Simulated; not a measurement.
# Hg2Pr2Cs2S6, PBE: a self-consistent calculation at fixed positions

Program: an electronic-structure code (development build), plane waves with its own PAW datasets. The cell is a known structure type with other elements put in, then strained and with its atoms displaced. It was generated, and needn't be a real material.

## Input

Lengths are in Å, energies in eV and positions fractional. Keys for the starting density, mixing and convergence are left out.

```yaml
crystal:
  lattice:
    - [4.09733, 0.130287, -0.022382]
    - [1.812325, -7.883578, -0.022736]
    - [0.058006, -0.016495, -10.898377]
  atoms:
    - { symbol: Hg, position: [0.443036, 0.083689, 0.751605] }
    - { symbol: Hg, position: [0.560361, 0.909233, 0.253057] }
    - { symbol: Pr, position: [0.998222, 0.005062, 0.00034] }
    - { symbol: Pr, position: [0.000511, 0.998542, 0.498213] }
    - { symbol: Cs, position: [0.737407, 0.513777, 0.748654] }
    - { symbol: Cs, position: [0.255808, 0.488389, 0.253651] }
    - { symbol: S, position: [0.370989, 0.244845, 0.95276] }
    - { symbol: S, position: [0.630771, 0.755513, 0.449694] }
    - { symbol: S, position: [0.619248, 0.749532, 0.049948] }
    - { symbol: S, position: [0.361552, 0.243619, 0.550065] }
    - { symbol: S, position: [0.064574, 0.878068, 0.744252] }
    - { symbol: S, position: [0.947308, 0.117956, 0.249298] }
kpoints:
  mp_grid: { grid: [5, 3, 2], shift: [0.5, 0.5, 0.0] }
magnetization:
  spin_polarized: false
scf:
  occupations: { method: fermi_dirac }
  lower_state_search: "off"
hamiltonian:
  pseudopotentials: { kind: paw }
  xc: pbe
basis:
  ecutwfc: 420
```

## Result

- Free energy: -58263.6893 eV per cell, -4855.3074 eV per atom (its zero depends on the PAW datasets)
- Energy extrapolated to zero smearing: -58263.1686 eV per cell
- Valence electrons: 120
- k-points at the start of the run: 16
- Spin: not polarised

Electrons near each atom are the smooth valence density's integral over a sphere (radii in Å: Hg 1.40, Pr 1.40, Cs 1.40, S 1.32). The spheres may overlap, only waves up to 11 Å⁻¹ are summed, and the values aren't ionic charges.

| Atom | Electrons |
|---|---|
| Hg 1 | 18.67 |
| Hg 2 | 18.68 |
| Pr 3 | 10.39 |
| Pr 4 | 10.41 |
| Cs 5 | 6.69 |
| Cs 6 | 6.69 |
| S 7 | 5.31 |
| S 8 | 5.34 |
| S 9 | 5.27 |
| S 10 | 5.30 |
| S 11 | 5.34 |
| S 12 | 5.34 |

Long-wave Fourier components of the smooth valence density, as its integral over the cell times exp(-iG·r), in electrons:

| h k l | d, Å | Re | Im |
|---|---|---|---|
| 0 0 1 | 10.898 | -0.57 | -0.27 |
| 0 1 0 | 7.937 | 47.5 | 0.66 |
| 0 1 1 | 6.426 | 16.5 | -0.58 |
| 0 1 -1 | 6.405 | -17.0 | -1.09 |
| 0 0 2 | 5.449 | -20.9 | 0.82 |
| 0 1 2 | 4.500 | -5.50 | -0.40 |
| 0 1 -2 | 4.485 | -5.34 | -1.63 |
| 1 0 0 | 4.022 | -16.6 | -0.23 |
| 0 2 0 | 3.969 | 23.2 | -0.17 |
| 1 1 0 | 3.904 | -18.6 | -1.05 |
| 1 0 1 | 3.786 | 7.37 | -0.34 |
| 1 0 -1 | 3.761 | -8.01 | 0.39 |
| 0 2 1 | 3.733 | 19.8 | -0.44 |
| 0 2 -1 | 3.725 | -20.3 | -2.27 |

This state isn't known to be the ground state.
